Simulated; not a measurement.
# AsN, r2SCAN: a self-consistent calculation at fixed positions

Program: an electronic-structure code (development build), plane waves with its own PAW datasets. The cell is a known structure type with other elements put in, at an estimated volume. It was generated, and needn't be a real material.

## Input

Lengths are in Å, energies in eV and positions fractional. Keys for the starting density, mixing and convergence are left out.

```yaml
crystal:
  lattice:
    - [3.222254, 0.0, 0.0]
    - [0.0, 3.222254, 0.0]
    - [0.0, 0.0, 3.222254]
  atoms:
    - { symbol: As, position: [0.0, 0.0, 0.0] }
    - { symbol: "N", position: [0.5, 0.5, 0.5] }
kpoints:
  mp_grid: { grid: [6, 6, 6], shift: [0.5, 0.5, 0.5] }
magnetization:
  spin_polarized: false
scf:
  occupations: { method: fermi_dirac, width: 0.0249 }
  lower_state_search: "off"
hamiltonian:
  pseudopotentials: { kind: paw }
  xc: r2scan
basis:
  ecutwfc: 500
```

## Result

- Free energy: -5244.4079 eV per cell, -2622.2040 eV per atom (its zero depends on the PAW datasets)
- Energy extrapolated to zero smearing: -5244.4060 eV per cell
- Valence electrons: 20
- k-points at the start of the run: 10
- Spin: not polarised

Electrons near each atom are the smooth valence density's integral over a sphere (radii in Å: As 1.40, N 1.02). The spheres may overlap, only waves up to 11 Å⁻¹ are summed, and the values aren't ionic charges.

| Atom | Electrons |
|---|---|
| As 1 | 13.33 |
| N 2 | 4.29 |

Long-wave Fourier components of the smooth valence density, as its integral over the cell times exp(-iG·r), in electrons:

| h k l | d, Å | Re | Im |
|---|---|---|---|
| 0 0 1 | 3.222 | 6.79 | 0.00 |
| 0 1 0 | 3.222 | 6.79 | 0.00 |
| 1 0 0 | 3.222 | 6.79 | 0.00 |
| 0 1 1 | 2.279 | 10.4 | 0.00 |
| 0 1 -1 | 2.279 | 10.4 | 0.00 |
| 1 0 1 | 2.279 | 10.4 | 0.00 |
| 1 0 -1 | 2.279 | 10.4 | 0.00 |
| 1 1 0 | 2.279 | 10.4 | 0.00 |
| 1 -1 0 | 2.279 | 10.4 | 0.00 |
| 1 1 1 | 1.860 | 5.04 | 0.00 |
| 1 1 -1 | 1.860 | 5.04 | 0.00 |
| 1 -1 1 | 1.860 | 5.04 | 0.00 |
| 1 -1 -1 | 1.860 | 5.04 | 0.00 |
| 0 0 2 | 1.611 | 6.79 | 0.00 |

This state isn't known to be the ground state.
